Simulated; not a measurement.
# DyIn3Mg, PBE +U: a self-consistent calculation at fixed positions

Program: an electronic-structure code (development build), plane waves with its own PAW datasets. The cell is a known structure type with other elements put in, then strained and with its atoms displaced. It was generated, and needn't be a real material.

## Input

Lengths are in Å, energies in eV and positions fractional. Keys for the starting density, mixing and convergence are left out.

```yaml
crystal:
  lattice:
    - [-0.031686, 4.503745, -0.05336]
    - [4.464323, -0.031686, 0.018489]
    - [2.191423, 2.30788, -6.272203]
  atoms:
    - { symbol: Dy, position: [0.03526, 0.981351, 0.970775] }
    - { symbol: In, position: [0.602131, 0.589233, 0.773642] }
    - { symbol: In, position: [0.370172, 0.377999, 0.242141] }
    - { symbol: In, position: [0.746612, 0.219416, 0.506563] }
    - { symbol: Mg, position: [0.246689, 0.763587, 0.511377] }
kpoints:
  mp_grid: { grid: [4, 4, 3], shift: [0.0, 0.5, 0.0] }
magnetization:
  spin_polarized: true
scf:
  occupations: { method: gaussian, width: 0.0233 }
hamiltonian:
  pseudopotentials: { kind: paw }
  xc: pbe
  hubbard:
    projectors: all-electron-ortho-atomic
    sites: [{ species: Dy, l: f, u_eff: 2.36 }]
basis:
  ecutwfc: 420
```

## Result

- Free energy: -29323.0981 eV per cell, -5864.6196 eV per atom (its zero depends on the PAW datasets)
- Energy extrapolated to zero smearing: -29323.0973 eV per cell
- Valence electrons: 69
- k-points at the start of the run: 24
- Spin: collinear
- Total spin moment of the cell: about 4.3 μB

Electrons near each atom are the smooth valence density's integral over a sphere (radii in Å: Dy 1.40, In 1.40, Mg 1.40). The spheres may overlap, only waves up to 11 Å⁻¹ are summed, and the values aren't ionic charges. The spin moments are the program's own, from other spheres that don't overlap.

| Atom | Electrons | Spin moment, μB |
|---|---|---|
| Dy 1 | 17.76 | 4.37 |
| In 2 | 11.67 | -0.01 |
| In 3 | 11.62 | -0.01 |
| In 4 | 11.62 | -0.01 |
| Mg 5 | 9.05 | -0.01 |

Eigenvalues of the Hubbard occupation matrices (spin up; spin down):

- Dy 1 4f: 1.00 1.00 1.00 1.00 1.00 1.00 1.00; 0.00 0.00 0.00 0.00 0.69 0.99 0.99

Long-wave Fourier components of the smooth valence density, as its integral over the cell times exp(-iG·r), in electrons:

| h k l | d, Å | Re | Im |
|---|---|---|---|
| 0 0 1 | 6.253 | -0.75 | 4.20 |
| 1 0 1 | 4.268 | 1.31 | -2.65 |
| 0 1 0 | 4.215 | 2.61 | -1.09 |
| 1 0 0 | 4.205 | 0.53 | -3.15 |
| 0 1 1 | 4.194 | -1.40 | 5.28 |
| 1 -1 0 | 3.192 | 13.2 | -4.05 |
| 1 1 1 | 3.148 | 13.5 | 2.86 |
| 0 0 2 | 3.127 | 11.7 | 4.57 |
| 1 0 2 | 3.095 | 21.8 | 2.46 |
| 0 1 -1 | 3.059 | 19.1 | 0.80 |
| 0 1 2 | 3.035 | 23.7 | 5.28 |
| 1 0 -1 | 3.024 | 20.4 | -4.38 |
| 1 -1 1 | 2.869 | 28.5 | -3.32 |
| 1 1 2 | 2.824 | 25.7 | 2.67 |

This state isn't known to be the ground state. An open f shell has many self-consistent states, and a run often ends in a higher one.
